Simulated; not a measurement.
# Ba8H8Br7Cl, r2SCAN: a self-consistent calculation at fixed positions

Program: an electronic-structure code (development build), plane waves with its own PAW datasets. The cell is a crystal's, with a point defect. It was generated, and needn't be a real material.

## Input

Lengths are in Å, energies in eV and positions fractional. Keys for the starting density, mixing and convergence are left out.

```yaml
crystal:
  lattice:
    - [4.534572, 2.4e-05, -7.380167]
    - [-4.2e-05, 9.069219, -5.6e-05]
    - [4.534569, -6.6e-05, 7.380165]
  atoms:
    - { symbol: Ba, position: [0.443963, 0.259664, 0.623282] }
    - { symbol: Ba, position: [0.41497, 0.755769, 0.616495] }
    - { symbol: Ba, position: [0.949057, 0.249541, 0.079745] }
    - { symbol: Ba, position: [0.880803, 0.72932, 0.086749] }
    - { symbol: Ba, position: [0.360127, 0.976631, 0.206403] }
    - { symbol: Ba, position: [0.359237, 0.482879, 0.143378] }
    - { symbol: Ba, position: [0.817617, 0.02068, 0.655197] }
    - { symbol: Ba, position: [0.808753, 0.491077, 0.655919] }
    - { symbol: H, position: [0.975087, 0.991645, 0.973985] }
    - { symbol: H, position: [0.004591, 0.494176, 0.020331] }
    - { symbol: H, position: [0.529296, 0.98481, 0.530844] }
    - { symbol: H, position: [0.517676, 0.518315, 0.495154] }
    - { symbol: H, position: [0.264399, 0.254273, 0.238613] }
    - { symbol: H, position: [0.221433, 0.759433, 0.246423] }
    - { symbol: H, position: [0.76696, 0.247954, 0.744643] }
    - { symbol: H, position: [0.731485, 0.710924, 0.744712] }
    - { symbol: Br, position: [0.123483, 0.239072, 0.809098] }
    - { symbol: Cl, position: [0.140499, 0.75849, 0.840954] }
    - { symbol: Br, position: [0.655004, 0.247472, 0.317506] }
    - { symbol: Br, position: [0.67856, 0.735159, 0.355702] }
    - { symbol: Br, position: [0.126844, 0.998324, 0.417535] }
    - { symbol: Br, position: [0.1102, 0.516566, 0.415108] }
    - { symbol: Br, position: [0.552271, 0.014304, 0.900065] }
    - { symbol: Br, position: [0.558186, 0.535105, 0.92027] }
kpoints:
  mp_grid: { grid: [3, 2, 3], shift: [0.5, 0.0, 0.5] }
magnetization:
  spin_polarized: false
scf:
  occupations: { method: cold, width: 0.0438 }
  lower_state_search: "off"
hamiltonian:
  pseudopotentials: { kind: paw }
  xc: r2scan
basis:
  ecutwfc: 500
```

## Result

- Free energy: -68513.7344 eV per cell, -2854.7389 eV per atom (its zero depends on the PAW datasets)
- Energy extrapolated to zero smearing: -68513.7344 eV per cell
- Valence electrons: 144
- k-points at the start of the run: 10
- Spin: not polarised

Electrons near each atom are the smooth valence density's integral over a sphere (radii in Å: Ba 1.40, H 0.66, Br 1.40, Cl 1.28). The spheres may overlap, only waves up to 11 Å⁻¹ are summed, and the values aren't ionic charges.

| Atom | Electrons |
|---|---|
| Ba 1 | 7.33 |
| Ba 2 | 7.37 |
| Ba 3 | 7.37 |
| Ba 4 | 7.34 |
| Ba 5 | 7.35 |
| Ba 6 | 7.33 |
| Ba 7 | 7.40 |
| Ba 8 | 7.41 |
| H 9 | 0.65 |
| H 10 | 0.67 |
| H 11 | 0.70 |
| H 12 | 0.68 |
| H 13 | 0.67 |
| H 14 | 0.65 |
| H 15 | 0.71 |
| H 16 | 0.68 |
| Br 17 | 6.15 |
| Cl 18 | 6.19 |
| Br 19 | 6.14 |
| Br 20 | 6.14 |
| Br 21 | 6.14 |
| Br 22 | 6.13 |
| Br 23 | 6.14 |
| Br 24 | 6.19 |

Long-wave Fourier components of the smooth valence density, as the integral over the cell of the density times exp(-iG·r), in electrons:

| h k l | d, Å | Re | Im |
|---|---|---|---|
| 0 1 0 | 9.069 | -1.11 | 0.72 |
| 1 0 0 | 7.727 | -4.95 | 1.13 |
| 0 0 1 | 7.727 | -0.60 | 3.54 |
| 1 0 -1 | 7.380 | 15.5 | -0.56 |
| 0 1 -1 | 5.882 | -4.23 | -1.03 |
| 1 -1 0 | 5.882 | -0.49 | -0.67 |
| 1 1 0 | 5.882 | 0.43 | -3.89 |
| 0 1 1 | 5.882 | -1.34 | 1.06 |
| 1 1 -1 | 5.724 | -1.64 | -3.38 |
| 1 -1 -1 | 5.724 | 6.17 | 3.97 |
| 0 2 0 | 4.535 | -1.19 | -3.57 |
| 1 0 1 | 4.535 | 0.08 | -1.27 |
| 2 0 -1 | 4.325 | 8.26 | 0.87 |
| 1 0 -2 | 4.325 | -0.29 | -0.73 |

This state isn't known to be the ground state.
